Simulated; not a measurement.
# CH3F, r2SCAN: a self-consistent calculation at fixed positions

Program: an electronic-structure code (development build), plane waves with its own PAW datasets. The system is an isolated atom, molecule or cluster in a periodic box.

## Input

Lengths are in Å, energies in eV and positions fractional. Keys for the starting density, mixing and convergence are left out.

```yaml
crystal:
  lattice:
    - [12.616587, 0.0, 0.0]
    - [0.0, 12.264359, 0.0]
    - [0.0, 0.0, 12.016791]
  atoms:
    - { symbol: C, position: [0.518563307, 0.510522805, 0.501106356] }
    - { symbol: H, position: [0.580413761, 0.516296573, 0.559470878] }
    - { symbol: F, position: [0.419586239, 0.523027884, 0.555035876] }
    - { symbol: H, position: [0.516831894, 0.431636611, 0.459488982] }
    - { symbol: H, position: [0.522374531, 0.568363389, 0.440529122] }
kpoints:
  mp_grid: { grid: [1, 1, 1], shift: [0.0, 0.0, 0.0] }
magnetization:
  spin_polarized: false
scf:
  occupations: { method: fermi_dirac, width: 0.0372 }
  lower_state_search: "off"
hamiltonian:
  pseudopotentials: { kind: paw }
  xc: r2scan
basis:
  ecutwfc: 500
```

## Result

- Free energy: -1109.0600 eV per cell, -221.8120 eV per atom (its zero depends on the PAW datasets)
- Energy extrapolated to zero smearing: -1109.0600 eV per cell
- Valence electrons: 14
- k-points at the start of the run: 1
- Spin: not polarised

Electrons near each atom are the smooth valence density's integral over a sphere (radii in Å: C 1.06, H 0.66, F 0.96). The spheres may overlap, only waves up to 11 Å⁻¹ are summed, and the values aren't ionic charges.

| Atom | Electrons |
|---|---|
| C 1 | 4.84 |
| H 2 | 0.94 |
| F 3 | 6.81 |
| H 4 | 0.89 |
| H 5 | 0.99 |

Long-wave Fourier components of the smooth valence density, as its integral over the cell times exp(-iG·r), in electrons:

| h k l | d, Å | Re | Im |
|---|---|---|---|
| 1 0 0 | 12.617 | -12.6 | -2.33 |
| 0 1 0 | 12.264 | -13.4 | 1.37 |
| 0 0 1 | 12.017 | -13.1 | 2.20 |
| 1 1 0 | 8.794 | 12.5 | 1.09 |
| 1 -1 0 | 8.794 | 11.7 | 3.48 |
| 1 0 1 | 8.701 | 12.9 | 0.30 |
| 1 0 -1 | 8.701 | 10.8 | 3.97 |
| 0 1 1 | 8.583 | 12.2 | -3.44 |
| 0 1 -1 | 8.583 | 12.9 | 0.92 |
| 1 1 1 | 7.097 | -12.4 | 0.99 |
| 1 1 -1 | 7.097 | -11.0 | -2.97 |
| 1 -1 1 | 7.097 | -12.3 | -1.53 |
| 1 -1 -1 | 7.097 | -9.63 | -4.86 |
| 2 0 0 | 6.308 | 9.07 | 3.75 |

This state isn't known to be the ground state.
